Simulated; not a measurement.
# In, PBE: a self-consistent calculation at fixed positions

Program: an electronic-structure code (development build), plane waves with its own PAW datasets. The system is an isolated atom, molecule or cluster in a periodic box.

## Input

Lengths are in Å, energies in eV and positions fractional. Keys for the starting density, mixing and convergence are left out.

```yaml
crystal:
  lattice:
    - [9.622661, 0.0, 0.0]
    - [0.0, 8.894499, 0.0]
    - [0.0, 0.0, 11.879702]
  atoms:
    - { symbol: In, position: [0.701417, 0.849076, 0.532306] }
kpoints:
  mp_grid: { grid: [1, 1, 1], shift: [0.0, 0.0, 0.0] }
magnetization:
  spin_polarized: false
scf:
  occupations: { method: methfessel_paxton, width: 0.0769 }
  lower_state_search: "off"
hamiltonian:
  pseudopotentials: { kind: paw }
  xc: pbe
basis:
  ecutwfc: 420
```

## Result

- Free energy: -5595.3185 eV per cell, -5595.3185 eV per atom (its zero depends on the PAW datasets)
- Energy extrapolated to zero smearing: -5595.3105 eV per cell
- Valence electrons: 13
- k-points at the start of the run: 1
- Spin: not polarised

Electrons near each atom are the smooth valence density's integral over a sphere (radii in Å: In 1.40). The spheres may overlap, only waves up to 11 Å⁻¹ are summed, and the values aren't ionic charges.

| Atom | Electrons |
|---|---|
| In 1 | 11.24 |

Long-wave Fourier components of the smooth valence density, as its integral over the cell times exp(-iG·r), in electrons:

| h k l | d, Å | Re | Im |
|---|---|---|---|
| 0 0 1 | 11.880 | -12.1 | 2.49 |
| 1 0 0 | 9.623 | -3.64 | 11.6 |
| 0 1 0 | 8.895 | 7.01 | 9.77 |
| 1 0 1 | 7.477 | 1.18 | -11.5 |
| 1 0 -1 | 7.477 | 5.63 | -10.1 |
| 0 1 1 | 7.120 | -8.45 | -7.79 |
| 0 1 -1 | 7.120 | -4.68 | -10.5 |
| 1 1 0 | 6.532 | -10.7 | 3.52 |
| 1 -1 0 | 6.532 | 6.76 | 9.03 |
| 0 0 2 | 5.940 | 9.97 | -4.29 |
| 1 1 1 | 5.724 | 9.39 | -5.38 |
| 1 1 -1 | 5.724 | 10.8 | -1.23 |
| 1 -1 1 | 5.724 | -8.10 | -7.17 |
| 1 -1 -1 | 5.724 | -4.61 | -9.79 |

This state isn't known to be the ground state.
